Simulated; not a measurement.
# SrFe2As2, a composed functional: a self-consistent calculation at fixed positions

Program: an electronic-structure code (development build), plane waves with its own PAW datasets. The cell is strained, with displaced atoms. It was generated, and needn't be a real material.

## Input

Lengths are in Å, energies in eV and positions fractional. Keys for the starting density, mixing and convergence are left out.

```yaml
crystal:
  lattice:
    - [-0.043988, 3.955099, -0.013367]
    - [3.88909, -0.043988, -0.082965]
    - [2.053251, 1.976614, -6.233747]
  atoms:
    - { symbol: Sr, position: [0.002636, 0.00134, 0.001755] }
    - { symbol: Fe, position: [0.247084, 0.747988, 0.503385] }
    - { symbol: Fe, position: [0.746555, 0.240661, 0.494465] }
    - { symbol: As, position: [0.354626, 0.359409, 0.282716] }
    - { symbol: As, position: [0.643277, 0.644468, 0.717933] }
kpoints:
  mp_grid: { grid: [5, 5, 3], shift: [0.5, 0.0, 0.5] }
magnetization:
  spin_polarized: false
scf:
  occupations: { method: fermi_dirac }
  lower_state_search: "off"
hamiltonian:
  pseudopotentials: { kind: paw }
  xc: { exchange: rpw86, correlation: pbe }
basis:
  ecutwfc: 420
```

## Result

- Free energy: -22372.6204 eV per cell, -4474.5241 eV per atom (its zero depends on the PAW datasets)
- Energy extrapolated to zero smearing: -22372.5413 eV per cell
- Valence electrons: 72
- k-points at the start of the run: 38
- Spin: not polarised

Electrons near each atom are the smooth valence density's integral over a sphere (radii in Å: Sr 1.40, Fe 1.40, As 1.40). The spheres may overlap, only waves up to 11 Å⁻¹ are summed, and the values aren't ionic charges.

| Atom | Electrons |
|---|---|
| Sr 1 | 8.05 |
| Fe 2 | 15.92 |
| Fe 3 | 15.93 |
| As 4 | 14.41 |
| As 5 | 14.40 |

Long-wave Fourier components of the smooth valence density, as its integral over the cell times exp(-iG·r), in electrons:

| h k l | d, Å | Re | Im |
|---|---|---|---|
| 0 0 1 | 6.181 | -26.9 | -0.28 |
| 1 0 1 | 3.775 | -8.28 | -0.21 |
| 1 0 0 | 3.758 | -8.39 | -0.19 |
| 0 1 1 | 3.753 | -10.1 | 0.04 |
| 0 1 0 | 3.663 | -7.91 | 0.14 |
| 0 0 2 | 3.091 | 9.05 | 0.29 |
| 0 1 2 | 2.889 | 23.5 | -0.33 |
| 1 0 2 | 2.864 | 20.1 | -0.17 |
| 1 0 -1 | 2.842 | 21.1 | 0.12 |
| 1 -1 0 | 2.804 | 1.52 | 0.68 |
| 0 1 -1 | 2.769 | 21.1 | -0.16 |
| 1 1 1 | 2.741 | 1.46 | -1.65 |
| 1 -1 -1 | 2.578 | 20.8 | -0.54 |
| 1 1 2 | 2.539 | 21.1 | 1.28 |

This state isn't known to be the ground state.
